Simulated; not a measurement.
# Li6Cl6, a composed functional: a self-consistent calculation at fixed positions

Program: an electronic-structure code (development build), plane waves with its own PAW datasets. The cell is a slab in vacuum. It was generated, and needn't be a real material.

## Input

Lengths are in Å, energies in eV and positions fractional. Keys for the starting density, mixing and convergence are left out.

```yaml
crystal:
  lattice:
    - [3.6493, 0.0, 0.0]
    - [1.76774, -3.185838, 0.0]
    - [0.0, 0.0, 33.45738959]
  atoms:
    - { symbol: Li, position: [0.231443, 0.249915, 0.29902368] }
    - { symbol: Li, position: [0.642856, 0.490765, 0.38738532] }
    - { symbol: Li, position: [0.07873, 0.750582, 0.4786345] }
    - { symbol: Li, position: [0.281861, 0.203544, 0.56147666] }
    - { symbol: Li, position: [0.667084, 0.497562, 0.65105152] }
    - { symbol: Li, position: [0.978971, 0.798877, 0.74594551] }
    - { symbol: Cl, position: [0.572588, 0.628867, 0.25405449] }
    - { symbol: Cl, position: [0.893234, 0.920722, 0.34694344] }
    - { symbol: Cl, position: [0.196365, 0.305509, 0.43417218] }
    - { symbol: Cl, position: [0.63804, 0.487862, 0.52335068] }
    - { symbol: Cl, position: [0.012381, 0.792419, 0.61074521] }
    - { symbol: Cl, position: [0.330234, 0.156791, 0.70564697] }
kpoints:
  mp_grid: { grid: [6, 6, 1], shift: [0.5, 0.5, 0.0] }
magnetization:
  spin_polarized: false
scf:
  occupations: { method: fermi_dirac }
  lower_state_search: "off"
hamiltonian:
  pseudopotentials: { kind: paw }
  xc: { exchange: { b88: 0.56, slater: 0.44 }, correlation: lyp }
efield:
  axis: 3
  dipole_correction: true
basis:
  ecutwfc: 420
```

## Result

- Free energy: -7589.5704 eV per cell, -632.4642 eV per atom (its zero depends on the PAW datasets)
- Energy extrapolated to zero smearing: -7589.5257 eV per cell
- Valence electrons: 60
- k-points at the start of the run: 18
- Spin: not polarised

Electrons near each atom are the smooth valence density's integral over a sphere (radii in Å: Li 1.40, Cl 1.28). The spheres may overlap, only waves up to 11 Å⁻¹ are summed, and the values aren't ionic charges.

| Atom | Electrons |
|---|---|
| Li 1 | 2.58 |
| Li 2 | 2.82 |
| Li 3 | 3.01 |
| Li 4 | 2.73 |
| Li 5 | 2.60 |
| Li 6 | 2.52 |
| Cl 7 | 6.03 |
| Cl 8 | 6.24 |
| Cl 9 | 6.27 |
| Cl 10 | 6.25 |
| Cl 11 | 6.23 |
| Cl 12 | 6.21 |

Long-wave Fourier components of the smooth valence density, as its integral over the cell times exp(-iG·r), in electrons:

| h k l | d, Å | Re | Im |
|---|---|---|---|
| 0 0 1 | 33.457 | -35.3 | -1.99 |
| 0 0 2 | 16.729 | -3.49 | -0.12 |
| 0 0 3 | 11.152 | 9.88 | 1.61 |
| 0 0 4 | 8.364 | 4.31 | 0.49 |
| 0 0 5 | 6.691 | -4.88 | -0.57 |
| 0 0 6 | 5.576 | -4.66 | -2.58 |
| 0 0 7 | 4.780 | 3.11 | 1.55 |
| 0 0 8 | 4.182 | 4.85 | 3.31 |
| 0 0 9 | 3.717 | -3.12 | -1.71 |
| 0 0 10 | 3.346 | -4.25 | -6.88 |
| 1 0 0 | 3.191 | 1.63 | -1.58 |
| 0 1 0 | 3.186 | -3.95 | 0.99 |
| 1 0 1 | 3.177 | 0.61 | 3.24 |
| 1 0 -1 | 3.177 | -6.12 | -0.71 |

This state isn't known to be the ground state.
